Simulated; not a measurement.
# RuKO2, PBE: a self-consistent calculation at fixed positions

Program: an electronic-structure code (development build), plane waves with its own PAW datasets. The cell is a known structure type with other elements put in, then strained and with its atoms displaced. It was generated, and needn't be a real material.

## Input

Lengths are in Å, energies in eV and positions fractional. Keys for the starting density, mixing and convergence are left out.

```yaml
crystal:
  lattice:
    - [1.57428, 2.763028, 0.016223]
    - [-1.620944, 2.789969, 0.029878]
    - [-0.009315, -1.802517, 5.774534]
  atoms:
    - { symbol: Ru, position: [0.509977, 0.489105, 0.496519] }
    - { symbol: K, position: [0.028968, 0.002729, 0.017823] }
    - { symbol: O, position: [0.23151, 0.258567, 0.698836] }
    - { symbol: O, position: [0.737573, 0.778243, 0.294368] }
kpoints:
  mp_grid: { grid: [7, 6, 3], shift: [0.0, 0.5, 0.0] }
magnetization:
  spin_polarized: false
scf:
  occupations: { method: fermi_dirac }
  lower_state_search: "off"
hamiltonian:
  pseudopotentials: { kind: paw }
  xc: pbe
basis:
  ecutwfc: 420
```

## Result

- Free energy: -8549.8129 eV per cell, -2137.4532 eV per atom (its zero depends on the PAW datasets)
- Energy extrapolated to zero smearing: -8549.7282 eV per cell
- Valence electrons: 37
- k-points at the start of the run: 63
- Spin: not polarised

Electrons near each atom are the smooth valence density's integral over a sphere (radii in Å: Ru 1.40, K 1.40, O 0.95). The spheres may overlap, only waves up to 11 Å⁻¹ are summed, and the values aren't ionic charges.

| Atom | Electrons |
|---|---|
| Ru 1 | 14.99 |
| K 2 | 8.06 |
| O 3 | 5.59 |
| O 4 | 5.62 |

Long-wave Fourier components of the smooth valence density, as its integral over the cell times exp(-iG·r), in electrons:

| h k l | d, Å | Re | Im |
|---|---|---|---|
| 0 0 1 | 5.789 | -9.59 | -1.20 |
| 0 0 2 | 2.895 | 6.73 | -0.97 |
| 0 1 0 | 2.761 | -3.64 | -0.74 |
| 1 1 -1 | 2.734 | -2.35 | -0.34 |
| 1 0 0 | 2.716 | -4.02 | -0.26 |
| 1 1 0 | 2.657 | 4.79 | -0.68 |
| 0 1 -1 | 2.644 | 5.08 | 1.90 |
| 1 0 -1 | 2.620 | 5.04 | -1.61 |
| 0 1 1 | 2.364 | 18.1 | -0.47 |
| 1 0 1 | 2.324 | 17.7 | -0.58 |
| 1 1 -2 | 2.321 | 17.2 | -0.57 |
| 1 1 1 | 2.186 | -1.00 | -1.22 |
| 0 1 -2 | 2.159 | 0.01 | -0.02 |
| 1 0 -2 | 2.155 | 0.40 | 1.03 |

This state isn't known to be the ground state.
